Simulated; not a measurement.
# Gd2S4Rb2, LDA: a self-consistent calculation at fixed positions

Program: an electronic-structure code (development build), plane waves with its own PAW datasets. The cell is a slab in vacuum. It was generated, and needn't be a real material.

## Input

Lengths are in Å, energies in eV and positions fractional. Keys for the starting density, mixing and convergence are left out.

```yaml
crystal:
  lattice:
    - [4.078069, 0.0, 0.0]
    - [2.122834, -3.435618, 0.0]
    - [0.0, 0.0, 24.943744]
  atoms:
    - { symbol: Gd, position: [0.388855, 0.402094, 0.10922] }
    - { symbol: Gd, position: [0.074133, 0.074423, 0.420183] }
    - { symbol: S, position: [0.056322, 0.056515, 0.171431] }
    - { symbol: S, position: [0.734785, 0.7581, 0.479941] }
    - { symbol: S, position: [0.701635, 0.747253, 0.047332] }
    - { symbol: S, position: [0.409852, 0.377022, 0.358577] }
    - { symbol: Rb, position: [0.747412, 0.705129, 0.260932] }
    - { symbol: Rb, position: [0.414544, 0.436778, 0.574576] }
kpoints:
  mp_grid: { grid: [5, 5, 1], shift: [0.5, 0.0, 0.0] }
magnetization:
  spin_polarized: false
scf:
  occupations: { method: fermi_dirac }
  lower_state_search: "off"
hamiltonian:
  pseudopotentials: { kind: paw }
  xc: lda
basis:
  ecutwfc: 420
```

## Result

- Free energy: -28072.6041 eV per cell, -3509.0755 eV per atom (its zero depends on the PAW datasets)
- Energy extrapolated to zero smearing: -28071.7775 eV per cell
- Valence electrons: 78
- k-points at the start of the run: 13
- Spin: not polarised

Electrons near each atom are the smooth valence density's integral over a sphere (radii in Å: Gd 1.40, S 1.32, Rb 1.40). The spheres may overlap, only waves up to 11 Å⁻¹ are summed, and the values aren't ionic charges.

| Atom | Electrons |
|---|---|
| Gd 1 | 15.81 |
| Gd 2 | 15.85 |
| S 3 | 5.31 |
| S 4 | 5.33 |
| S 5 | 5.17 |
| S 6 | 5.30 |
| Rb 7 | 7.47 |
| Rb 8 | 7.45 |

Long-wave Fourier components of the smooth valence density, as the integral over the cell of the density times exp(-iG·r), in electrons:

| h k l | d, Å | Re | Im |
|---|---|---|---|
| 0 0 1 | 24.944 | -11.4 | -37.1 |
| 0 0 2 | 12.472 | 15.4 | -8.83 |
| 0 0 3 | 8.315 | -10.8 | -23.7 |
| 0 0 4 | 6.236 | -16.1 | -0.35 |
| 0 0 5 | 4.989 | 0.84 | -4.90 |
| 0 0 6 | 4.157 | -22.5 | 7.85 |
| 0 0 7 | 3.563 | 13.2 | 11.4 |
| 1 1 0 | 3.544 | 5.00 | 4.37 |
| 1 1 1 | 3.509 | -5.37 | 9.04 |
| 1 1 -1 | 3.509 | -4.72 | 10.4 |
| 1 0 0 | 3.469 | -3.78 | -6.83 |
| 1 0 1 | 3.436 | -12.0 | -0.47 |
| 1 0 -1 | 3.436 | -7.39 | 2.34 |
| 0 1 0 | 3.436 | -4.09 | -6.04 |

This state isn't known to be the ground state. Spin polarisation was switched off, and a magnetic state may lie much lower.
